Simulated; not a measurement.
# GdKS2, HSE06: a self-consistent calculation at fixed positions

Program: an electronic-structure code (development build), plane waves with its own PAW datasets. The cell is a known structure type with other elements put in, at an estimated volume. It was generated, and needn't be a real material.

## Input

Lengths are in Å, energies in eV and positions fractional. Keys for the starting density, mixing and convergence are left out.

```yaml
crystal:
  lattice:
    - [4.053652, 0.0, 0.0]
    - [-2.026826, 3.510571, 0.0]
    - [-2.026826, 1.17019, 7.48353]
  atoms:
    - { symbol: Gd, position: [0.5, 0.5, 0.5], spin: 7.0 }
    - { symbol: K, position: [0.0, 0.0, 0.0] }
    - { symbol: S, position: [0.23369, 0.76631, 0.70107] }
    - { symbol: S, position: [0.76631, 0.23369, 0.29893] }
kpoints:
  mp_grid: { grid: [3, 3, 1], shift: [0, 0, 0] }
magnetization:
  spin_polarized: true
scf:
  occupations: { method: fermi_dirac }
hamiltonian:
  pseudopotentials: { kind: paw }
  xc: hse06
basis:
  ecutwfc: 420
```

## Result

The hybrid ran on the mesh above. Its free energy and density were then corrected to a 5×5×3 mesh, by adding the change that a PBE run showed between the two meshes.

- Free energy: -12686.8060 eV per cell, -3171.7015 eV per atom (its zero depends on the PAW datasets)
- Valence electrons: 39
- k-points at the start of the run: 4
- Spin: collinear
- Total spin moment of the cell: about 7.0 μB

Electrons near each atom are the smooth valence density's integral over a sphere (radii in Å: Gd 1.40, K 1.40, S 1.32). The spheres may overlap, only waves up to 11 Å⁻¹ are summed, and the values aren't ionic charges. The spin moments are the program's own, from other spheres that don't overlap.

| Atom | Electrons | Spin moment, μB |
|---|---|---|
| Gd 1 | 15.59 | 6.98 |
| K 2 | 7.84 | 0.00 |
| S 3 | 5.42 | -0.03 |
| S 4 | 5.42 | -0.03 |

Long-wave Fourier components of the smooth valence density, as its integral over the cell times exp(-iG·r), in electrons:

| h k l | d, Å | Re | Im |
|---|---|---|---|
| 0 0 1 | 7.484 | -11.4 | 0.00 |
| 0 0 2 | 3.742 | 12.1 | 0.00 |
| 0 1 0 | 3.468 | -5.14 | 0.00 |
| 1 0 0 | 3.468 | -5.14 | 0.00 |
| 1 -1 -1 | 3.468 | -5.14 | 0.00 |
| 0 1 1 | 3.350 | 10.5 | 0.00 |
| 1 0 -1 | 3.350 | 10.5 | 0.00 |
| 1 -1 0 | 3.350 | 10.5 | 0.00 |
| 1 0 1 | 2.976 | 20.2 | 0.00 |
| 1 -1 -2 | 2.976 | 20.2 | 0.00 |
| 0 1 -1 | 2.976 | 20.2 | 0.00 |
| 0 1 2 | 2.766 | -2.70 | 0.00 |
| 1 0 -2 | 2.766 | -2.70 | 0.00 |
| 1 -1 1 | 2.766 | -2.70 | 0.00 |

This state isn't known to be the ground state.
